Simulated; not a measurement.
# RhNb3O6, PBE: a self-consistent calculation at fixed positions

Program: an electronic-structure code (development build), plane waves with its own PAW datasets. The cell is a known structure type with other elements put in, at an estimated volume. It was generated, and needn't be a real material.

## Input

Lengths are in Å, energies in eV and positions fractional. Keys for the starting density, mixing and convergence are left out.

```yaml
crystal:
  lattice:
    - [5.388071, 3.110805, 1.09801]
    - [-5.388071, 3.110805, 1.09801]
    - [0.0, -6.221609, 1.09801]
  atoms:
    - { symbol: Rh, position: [0.7871, 0.7871, 0.7871] }
    - { symbol: Nb, position: [0.2862, 0.2863, 0.7965] }
    - { symbol: Nb, position: [0.7965, 0.2862, 0.2863] }
    - { symbol: Nb, position: [0.2863, 0.7965, 0.2862] }
    - { symbol: O, position: [0.0235, 0.7626, 0.5386] }
    - { symbol: O, position: [0.5386, 0.0235, 0.7626] }
    - { symbol: O, position: [0.7626, 0.5386, 0.0235] }
    - { symbol: O, position: [0.5386, 0.7626, 0.0235] }
    - { symbol: O, position: [0.7626, 0.0235, 0.5386] }
    - { symbol: O, position: [0.0235, 0.5386, 0.7626] }
kpoints:
  mp_grid: { grid: [6, 6, 6], shift: [0.5, 0.5, 0.5] }
magnetization:
  spin_polarized: false
scf:
  occupations: { method: fermi_dirac }
  lower_state_search: "off"
hamiltonian:
  pseudopotentials: { kind: paw }
  xc: pbe
basis:
  ecutwfc: 420
```

## Result

- Free energy: -23456.0058 eV per cell, -2345.6006 eV per atom (its zero depends on the PAW datasets)
- Energy extrapolated to zero smearing: -23455.8940 eV per cell
- Valence electrons: 92
- k-points at the start of the run: 38
- Spin: not polarised

Electrons near each atom are the smooth valence density's integral over a sphere (radii in Å: Rh 1.40, Nb 1.40, O 0.95). The spheres may overlap, only waves up to 11 Å⁻¹ are summed, and the values aren't ionic charges.

| Atom | Electrons |
|---|---|
| Rh 1 | 15.80 |
| Nb 2 | 12.38 |
| Nb 3 | 12.38 |
| Nb 4 | 12.38 |
| O 5 | 5.88 |
| O 6 | 5.88 |
| O 7 | 5.88 |
| O 8 | 5.88 |
| O 9 | 5.88 |
| O 10 | 5.88 |

Long-wave Fourier components of the smooth valence density, as its integral over the cell times exp(-iG·r), in electrons:

| h k l | d, Å | Re | Im |
|---|---|---|---|
| 0 1 -1 | 5.388 | -5.40 | 0.01 |
| 1 0 -1 | 5.388 | -5.40 | -0.01 |
| 1 -1 0 | 5.388 | -5.40 | 0.01 |
| 1 1 -2 | 3.111 | 10.4 | -0.66 |
| 1 -2 1 | 3.111 | 10.4 | -0.66 |
| 2 -1 -1 | 3.111 | 10.4 | 0.66 |
| 0 0 1 | 3.106 | 2.30 | 13.7 |
| 0 1 0 | 3.106 | 2.30 | 13.7 |
| 1 0 0 | 3.106 | 2.30 | 13.7 |
| 0 2 -2 | 2.694 | 19.5 | 0.00 |
| 2 0 -2 | 2.694 | 19.5 | 0.00 |
| 2 -2 0 | 2.694 | 19.5 | 0.00 |
| 1 1 -1 | 2.691 | 7.94 | 18.1 |
| 1 -1 1 | 2.691 | 7.94 | 18.1 |

This state isn't known to be the ground state.
